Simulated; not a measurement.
# HgAg2Pb4, r2SCAN: a self-consistent calculation at fixed positions

Program: an electronic-structure code (development build), plane waves with its own PAW datasets. The cell is a known structure type with other elements put in, at an estimated volume, with no exact symmetry. It was generated, and needn't be a real material.

## Input

Lengths are in Å, energies in eV and positions fractional. Keys for the starting density, mixing and convergence are left out.

```yaml
crystal:
  lattice:
    - [5.981561, -0.01637241, -0.05337811]
    - [-0.01637241, 5.89995812, 0.07735514]
    - [-0.05337811, 0.07735514, 5.98373953]
  atoms:
    - { symbol: Hg, position: [0.981006, 0.978101, 0.979238] }
    - { symbol: Ag, position: [0.947254, 0.489065, 0.524705] }
    - { symbol: Ag, position: [0.48463, 0.983733, 0.511457] }
    - { symbol: Pb, position: [0.248909, 0.293381, 0.234353] }
    - { symbol: Pb, position: [0.248435, 0.743228, 0.760521] }
    - { symbol: Pb, position: [0.751713, 0.759011, 0.217693] }
    - { symbol: Pb, position: [0.730887, 0.258096, 0.754322] }
kpoints:
  mp_grid: { grid: [3, 3, 3], shift: [0.5, 0.5, 0.0] }
magnetization:
  spin_polarized: false
scf:
  occupations: { method: fermi_dirac }
  lower_state_search: "off"
hamiltonian:
  pseudopotentials: { kind: paw }
  xc: r2scan
basis:
  ecutwfc: 500
```

## Result

- Free energy: -76712.4837 eV per cell, -10958.9262 eV per atom (its zero depends on the PAW datasets)
- Energy extrapolated to zero smearing: -76712.3963 eV per cell
- Valence electrons: 114
- k-points at the start of the run: 14
- Spin: not polarised

Electrons near each atom are the smooth valence density's integral over a sphere (radii in Å: Hg 1.40, Ag 1.40, Pb 1.40). The spheres may overlap, only waves up to 11 Å⁻¹ are summed, and the values aren't ionic charges.

| Atom | Electrons |
|---|---|
| Hg 1 | 19.08 |
| Ag 2 | 18.40 |
| Ag 3 | 18.27 |
| Pb 4 | 11.97 |
| Pb 5 | 12.20 |
| Pb 6 | 12.24 |
| Pb 7 | 12.30 |

Long-wave Fourier components of the smooth valence density, as its integral over the cell times exp(-iG·r), in electrons:

| h k l | d, Å | Re | Im |
|---|---|---|---|
| 0 0 1 | 5.981 | -11.7 | 6.42 |
| 1 0 0 | 5.981 | 15.5 | 5.88 |
| 0 1 0 | 5.898 | 13.7 | 3.38 |
| 1 0 -1 | 4.267 | 17.3 | -2.86 |
| 0 1 1 | 4.255 | 15.0 | 4.97 |
| 1 -1 0 | 4.210 | -14.8 | -2.34 |
| 1 0 1 | 4.192 | 15.2 | 0.90 |
| 1 1 0 | 4.189 | -13.6 | -0.58 |
| 0 1 -1 | 4.146 | 14.9 | 1.12 |
| 1 -1 -1 | 3.494 | 38.2 | 38.4 |
| 1 1 1 | 3.441 | 39.9 | 44.0 |
| 1 1 -1 | 3.421 | 35.1 | -20.0 |
| 1 -1 1 | 3.394 | 46.4 | -30.6 |
| 0 0 2 | 2.991 | 7.47 | -5.48 |

This state isn't known to be the ground state.
